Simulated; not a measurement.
# F2Hg2Se2Cu2, PBE: a self-consistent calculation at fixed positions

Program: an electronic-structure code (development build), plane waves with its own PAW datasets. The cell is a known structure type with other elements put in, then strained and with its atoms displaced. It was generated, and needn't be a real material.

## Input

Lengths are in Å, energies in eV and positions fractional. Keys for the starting density, mixing and convergence are left out.

```yaml
crystal:
  lattice:
    - [4.053361, -0.010286, 0.045788]
    - [-0.010286, 4.058739, 0.056678]
    - [0.099644, 0.123343, 8.956234]
  atoms:
    - { symbol: F, position: [0.226706, 0.756669, 0.503391] }
    - { symbol: F, position: [0.758823, 0.278252, 0.489305] }
    - { symbol: Hg, position: [0.242954, 0.24753, 0.153846] }
    - { symbol: Hg, position: [0.742194, 0.727488, 0.836385] }
    - { symbol: Se, position: [0.233311, 0.256152, 0.679069] }
    - { symbol: Se, position: [0.766327, 0.755208, 0.328252] }
    - { symbol: Cu, position: [0.236146, 0.757223, 0.982289] }
    - { symbol: Cu, position: [0.76702, 0.262464, 0.013949] }
kpoints:
  mp_grid: { grid: [5, 5, 2], shift: [0.5, 0.5, 0.0] }
magnetization:
  spin_polarized: false
scf:
  occupations: { method: cold, width: 0.0143 }
  lower_state_search: "off"
hamiltonian:
  pseudopotentials: { kind: paw }
  xc: pbe
basis:
  ecutwfc: 420
```

## Result

- Free energy: -53425.0256 eV per cell, -6678.1282 eV per atom (its zero depends on the PAW datasets)
- Energy extrapolated to zero smearing: -53425.0256 eV per cell
- Valence electrons: 124
- k-points at the start of the run: 26
- Spin: not polarised

Electrons near each atom are the smooth valence density's integral over a sphere (radii in Å: F 0.96, Hg 1.40, Se 1.40, Cu 1.40). The spheres may overlap, only waves up to 11 Å⁻¹ are summed, and the values aren't ionic charges.

| Atom | Electrons |
|---|---|
| F 1 | 6.54 |
| F 2 | 6.54 |
| Hg 3 | 18.72 |
| Hg 4 | 18.69 |
| Se 5 | 14.46 |
| Se 6 | 14.42 |
| Cu 7 | 18.64 |
| Cu 8 | 18.70 |

Long-wave Fourier components of the smooth valence density, as its integral over the cell times exp(-iG·r), in electrons:

| h k l | d, Å | Re | Im |
|---|---|---|---|
| 0 0 1 | 8.952 | 29.5 | 1.07 |
| 0 0 2 | 4.476 | 16.7 | 1.24 |
| 0 1 0 | 4.058 | -3.35 | -0.06 |
| 1 0 0 | 4.053 | 6.90 | -0.01 |
| 0 1 1 | 3.735 | -6.85 | -3.85 |
| 1 0 1 | 3.724 | 1.64 | -2.34 |
| 1 0 -1 | 3.661 | -0.20 | -0.16 |
| 0 1 -1 | 3.658 | 5.40 | 1.03 |
| 0 1 2 | 3.049 | -45.5 | -1.44 |
| 1 0 2 | 3.038 | -32.8 | -1.53 |
| 0 0 3 | 2.984 | 13.6 | -3.49 |
| 1 0 -2 | 2.971 | 37.3 | 0.54 |
| 0 1 -2 | 2.965 | 43.9 | 0.36 |
| 1 -1 0 | 2.875 | 5.70 | -3.13 |

This state isn't known to be the ground state.
